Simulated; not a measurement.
# Pd3F3TiS2Li, r2SCAN: a self-consistent calculation at fixed positions

Program: an electronic-structure code (development build), plane waves with its own PAW datasets. The cell is a stack of two films. It was generated, and needn't be a real material.

## Input

Lengths are in Å, energies in eV and positions fractional. Keys for the starting density, mixing and convergence are left out.

```yaml
crystal:
  lattice:
    - [3.390121, -0.001199, -0.007724]
    - [1.696098, -2.952526, -0.005836]
    - [-0.033647, 0.009926, 14.764014]
  atoms:
    - { symbol: Pd, position: [0.4227, 0.835705, 0.040625] }
    - { symbol: Pd, position: [0.732089, 0.094968, 0.21403] }
    - { symbol: Pd, position: [0.071358, 0.474235, 0.383179] }
    - { symbol: F, position: [0.063156, 0.444878, 0.13712] }
    - { symbol: F, position: [0.377659, 0.838609, 0.301548] }
    - { symbol: F, position: [0.687801, 0.157383, 0.462541] }
    - { symbol: Ti, position: [0.215208, 0.493208, 0.685123] }
    - { symbol: S, position: [0.581447, 0.836338, 0.803603] }
    - { symbol: S, position: [0.924076, 0.127706, 0.576599] }
    - { symbol: Li, position: [0.238279, 0.49606, 0.911342] }
kpoints:
  mp_grid: { grid: [6, 6, 2], shift: [0.5, 0.5, 0.0] }
magnetization:
  spin_polarized: false
scf:
  occupations: { method: fermi_dirac }
  lower_state_search: "off"
hamiltonian:
  pseudopotentials: { kind: paw }
  xc: r2scan
basis:
  ecutwfc: 500
```

## Result

- Free energy: -27905.3961 eV per cell, -2790.5396 eV per atom (its zero depends on the PAW datasets)
- Energy extrapolated to zero smearing: -27905.2598 eV per cell
- Valence electrons: 102
- k-points at the start of the run: 36
- Spin: not polarised

Electrons near each atom are the smooth valence density's integral over a sphere (radii in Å: Pd 1.40, F 0.96, Ti 1.40, S 1.32, Li 1.40). The spheres may overlap, only waves up to 11 Å⁻¹ are summed, and the values aren't ionic charges.

| Atom | Electrons |
|---|---|
| Pd 1 | 17.04 |
| Pd 2 | 17.05 |
| Pd 3 | 17.06 |
| F 4 | 6.70 |
| F 5 | 6.70 |
| F 6 | 6.75 |
| Ti 7 | 10.72 |
| S 8 | 5.37 |
| S 9 | 5.51 |
| Li 10 | 2.80 |

Long-wave Fourier components of the smooth valence density, as its integral over the cell times exp(-iG·r), in electrons:

| h k l | d, Å | Re | Im |
|---|---|---|---|
| 0 0 1 | 14.764 | -1.86 | -26.5 |
| 0 0 2 | 7.382 | -6.43 | -4.90 |
| 0 0 3 | 4.921 | 9.93 | -13.7 |
| 0 0 4 | 3.691 | -0.55 | 5.82 |
| 0 0 5 | 2.953 | 10.9 | -11.1 |
| 0 1 0 | 2.952 | -1.08 | -0.06 |
| 1 1 0 | 2.941 | -9.37 | 7.99 |
| 1 0 0 | 2.939 | -0.39 | -6.22 |
| 0 1 -1 | 2.895 | 13.3 | 21.4 |
| 0 1 1 | 2.894 | 5.32 | 5.40 |
| 1 1 -1 | 2.887 | 0.09 | -16.2 |
| 1 0 -1 | 2.884 | -22.3 | -0.97 |
| 1 1 1 | 2.882 | -0.35 | -12.5 |
| 1 0 1 | 2.881 | -6.30 | -5.45 |

This state isn't known to be the ground state.
